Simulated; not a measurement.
# SnHfPd, a composed functional +U: a self-consistent calculation at fixed positions

Program: an electronic-structure code (development build), plane waves with its own PAW datasets. The cell matches entry 1527754 of the Crystallography Open Database, at 1.030 times its volume per atom.

## Input

Lengths are in Å, energies in eV and positions fractional. Keys for the starting density, mixing and convergence are left out.

```yaml
crystal:
  lattice:
    - [0.0, 3.18044129, 3.18044129]
    - [3.18044129, 0.0, 3.18044129]
    - [3.18044129, 3.18044129, 0.0]
  atoms:
    - { symbol: Sn, position: [0.5, 0.5, 0.5] }
    - { symbol: Hf, position: [0.0, 0.0, 0.0] }
    - { symbol: Pd, position: [0.25, 0.25, 0.25] }
kpoints:
  mp_grid: { grid: [5, 5, 5], shift: [0.0, 0.0, 0.0] }
magnetization:
  spin_polarized: false
scf:
  occupations: { method: gaussian, width: 0.1531 }
  lower_state_search: "off"
hamiltonian:
  pseudopotentials: { kind: paw }
  xc: { exchange: { b88: 0.37, slater: 0.63 }, correlation: pbe }
  hubbard:
    projectors: all-electron-ortho-atomic
    sites: [{ species: Pd, l: d, u_eff: 1.62 }]
basis:
  ecutwfc: 420
```

## Result

- Free energy: -28300.0329 eV per cell, -9433.3443 eV per atom (its zero depends on the PAW datasets)
- Energy extrapolated to zero smearing: -28300.0321 eV per cell
- Valence electrons: 58
- k-points at the start of the run: 10
- Spin: not polarised

Electrons near each atom are the smooth valence density's integral over a sphere (radii in Å: Sn 1.40, Hf 1.40, Pd 1.40). The spheres may overlap, only waves up to 11 Å⁻¹ are summed, and the values aren't ionic charges.

| Atom | Electrons |
|---|---|
| Sn 1 | 12.40 |
| Hf 2 | 23.86 |
| Pd 3 | 17.61 |

Eigenvalues of the Hubbard occupation matrices (for one spin):

- Pd 3 4d: 0.91 0.91 0.91 0.94 0.94

Long-wave Fourier components of the smooth valence density, as its integral over the cell times exp(-iG·r), in electrons:

| h k l | d, Å | Re | Im |
|---|---|---|---|
| 0 1 0 | 3.672 | 9.91 | -13.4 |
| 1 0 0 | 3.672 | 9.91 | -13.4 |
| 0 0 1 | 3.672 | 9.91 | -13.4 |
| 1 1 1 | 3.672 | 9.91 | 13.4 |
| 0 1 1 | 3.180 | 14.3 | 0.00 |
| 1 0 1 | 3.180 | 14.3 | 0.00 |
| 1 1 0 | 3.180 | 14.3 | 0.00 |
| 0 1 -1 | 2.249 | 28.4 | 0.00 |
| 1 0 -1 | 2.249 | 28.4 | 0.00 |
| 1 -1 0 | 2.249 | 28.4 | 0.00 |
| 1 1 2 | 2.249 | 28.4 | 0.00 |
| 1 2 1 | 2.249 | 28.4 | 0.00 |
| 2 1 1 | 2.249 | 28.4 | 0.00 |
| 0 2 1 | 1.918 | 6.65 | 6.76 |

This state isn't known to be the ground state.
